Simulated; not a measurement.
# Ge2Au2Y2, r2SCAN: a self-consistent calculation at fixed positions

Program: an electronic-structure code (development build), plane waves with its own PAW datasets. The cell is strained, with displaced atoms. It was generated, and needn't be a real material.

## Input

Lengths are in Å, energies in eV and positions fractional. Keys for the starting density, mixing and convergence are left out.

```yaml
crystal:
  lattice:
    - [2.124994, 3.757114, 0.048607]
    - [-2.303524, 3.860188, -0.05844]
    - [0.177407, -0.009409, 7.374621]
  atoms:
    - { symbol: Ge, position: [0.308154, 0.318467, 0.842034] }
    - { symbol: Ge, position: [0.673367, 0.66502, 0.330776] }
    - { symbol: Au, position: [0.373738, 0.306799, 0.246576] }
    - { symbol: Au, position: [0.68232, 0.650082, 0.770858] }
    - { symbol: "Y", position: [0.981531, 0.006915, 0.041266] }
    - { symbol: "Y", position: [0.966878, 0.031564, 0.536421] }
kpoints:
  mp_grid: { grid: [5, 5, 3], shift: [0.0, 0.0, 0.5] }
magnetization:
  spin_polarized: false
scf:
  occupations: { method: gaussian, width: 0.2234 }
  lower_state_search: "off"
hamiltonian:
  pseudopotentials: { kind: paw }
  xc: r2scan
basis:
  ecutwfc: 500
```

## Result

- Free energy: -42657.3502 eV per cell, -7109.5584 eV per atom (its zero depends on the PAW datasets)
- Energy extrapolated to zero smearing: -42657.3380 eV per cell
- Valence electrons: 88
- k-points at the start of the run: 38
- Spin: not polarised

Electrons near each atom are the smooth valence density's integral over a sphere (radii in Å: Ge 1.40, Au 1.40, Y 1.40). The spheres may overlap, only waves up to 11 Å⁻¹ are summed, and the values aren't ionic charges.

| Atom | Electrons |
|---|---|
| Ge 1 | 13.18 |
| Ge 2 | 13.12 |
| Au 3 | 18.10 |
| Au 4 | 18.06 |
| Y 5 | 8.90 |
| Y 6 | 8.80 |

Long-wave Fourier components of the smooth valence density, as the integral over the cell of the density times exp(-iG·r), in electrons:

| h k l | d, Å | Re | Im |
|---|---|---|---|
| 0 0 1 | 7.368 | 3.38 | -0.90 |
| 0 1 0 | 3.903 | -10.2 | -3.97 |
| 1 1 0 | 3.805 | -13.1 | -0.42 |
| 1 0 0 | 3.748 | -11.5 | 4.38 |
| 0 0 2 | 3.684 | -25.5 | 16.0 |
| 0 1 -1 | 3.512 | 6.12 | -5.36 |
| 1 0 1 | 3.396 | -5.40 | -4.32 |
| 0 1 1 | 3.389 | -7.42 | -9.82 |
| 1 1 -1 | 3.382 | -11.4 | 9.87 |
| 1 1 1 | 3.380 | 6.78 | 5.15 |
| 1 0 -1 | 3.287 | 4.13 | -13.5 |
| 0 1 -2 | 2.738 | 24.2 | 13.2 |
| 1 0 2 | 2.682 | 21.7 | -12.9 |
| 1 1 -2 | 2.648 | 18.6 | 16.1 |

This state isn't known to be the ground state.
